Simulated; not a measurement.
# F8Be6Sr2, BLYP: a self-consistent calculation at fixed positions

Program: an electronic-structure code (development build), plane waves with its own PAW datasets. The cell is a known structure type with other elements put in, at an estimated volume, with no exact symmetry. It was generated, and needn't be a real material.

## Input

Lengths are in Å, energies in eV and positions fractional. Keys for the starting density, mixing and convergence are left out.

```yaml
crystal:
  lattice:
    - [4.79316117, 0.07755696, -0.02810089]
    - [-2.32941455, 4.03461079, -0.01335821]
    - [-0.05459824, -0.06149099, 9.02066424]
  atoms:
    - { symbol: F, position: [0.660559, 0.324749, 0.249842] }
    - { symbol: F, position: [0.345075, 0.66501, 0.75942] }
    - { symbol: Be, position: [0.014373, 0.99116, 0.001909] }
    - { symbol: Be, position: [0.001066, 0.999501, 0.486538] }
    - { symbol: F, position: [0.66983, 0.007542, 0.005736] }
    - { symbol: F, position: [0.342626, 0.31114, 0.497977] }
    - { symbol: F, position: [0.973307, 0.666059, 0.999423] }
    - { symbol: F, position: [0.664152, 0.033484, 0.501941] }
    - { symbol: F, position: [0.316336, 0.341028, 0.986079] }
    - { symbol: F, position: [0.003592, 0.657449, 0.50004] }
    - { symbol: Sr, position: [0.318498, 0.631925, 0.253742] }
    - { symbol: Sr, position: [0.672701, 0.331898, 0.744381] }
    - { symbol: Be, position: [0.305241, 0.646817, 0.574466] }
    - { symbol: Be, position: [0.321496, 0.644312, 0.920965] }
    - { symbol: Be, position: [0.675192, 0.331182, 0.072832] }
    - { symbol: Be, position: [0.681971, 0.307911, 0.434242] }
kpoints:
  mp_grid: { grid: [4, 5, 2], shift: [0.0, 0.5, 0.0] }
magnetization:
  spin_polarized: false
scf:
  occupations: { method: gaussian, width: 0.0319 }
  lower_state_search: "off"
hamiltonian:
  pseudopotentials: { kind: paw }
  xc: blyp
basis:
  ecutwfc: 420
```

## Result

- Free energy: -14154.6583 eV per cell, -884.6661 eV per atom (its zero depends on the PAW datasets)
- Energy extrapolated to zero smearing: -14154.6566 eV per cell
- Valence electrons: 88
- k-points at the start of the run: 22
- Spin: not polarised

Electrons near each atom are the smooth valence density's integral over a sphere (radii in Å: F 0.96, Be 1.31, Sr 1.40). The spheres may overlap, only waves up to 11 Å⁻¹ are summed, and the values aren't ionic charges.

| Atom | Electrons |
|---|---|
| F 1 | 6.80 |
| F 2 | 6.84 |
| Be 3 | 4.80 |
| Be 4 | 3.82 |
| F 5 | 6.82 |
| F 6 | 6.84 |
| F 7 | 6.88 |
| F 8 | 6.90 |
| F 9 | 6.87 |
| F 10 | 6.86 |
| Sr 11 | 8.21 |
| Sr 12 | 8.22 |
| Be 13 | 3.33 |
| Be 14 | 4.69 |
| Be 15 | 3.89 |
| Be 16 | 5.12 |

Long-wave Fourier components of the smooth valence density, as its integral over the cell times exp(-iG·r), in electrons:

| h k l | d, Å | Re | Im |
|---|---|---|---|
| 0 0 1 | 9.020 | -0.22 | 0.31 |
| 0 0 2 | 4.510 | 15.4 | 1.38 |
| 1 0 0 | 4.189 | -11.2 | 0.56 |
| 1 -1 0 | 4.072 | -12.0 | -0.40 |
| 0 1 0 | 4.072 | -12.5 | -3.14 |
| 1 0 -1 | 3.824 | -0.31 | 0.90 |
| 1 0 1 | 3.775 | 1.91 | -0.37 |
| 0 1 -1 | 3.729 | 1.20 | 2.06 |
| 1 -1 -1 | 3.716 | 3.48 | 2.12 |
| 1 -1 1 | 3.707 | 1.10 | 2.25 |
| 0 1 1 | 3.693 | -2.35 | 2.20 |
| 1 0 -2 | 3.096 | 8.23 | 1.11 |
| 1 0 2 | 3.044 | 13.0 | 0.36 |
| 0 1 -2 | 3.042 | 11.2 | 0.29 |

This state isn't known to be the ground state.
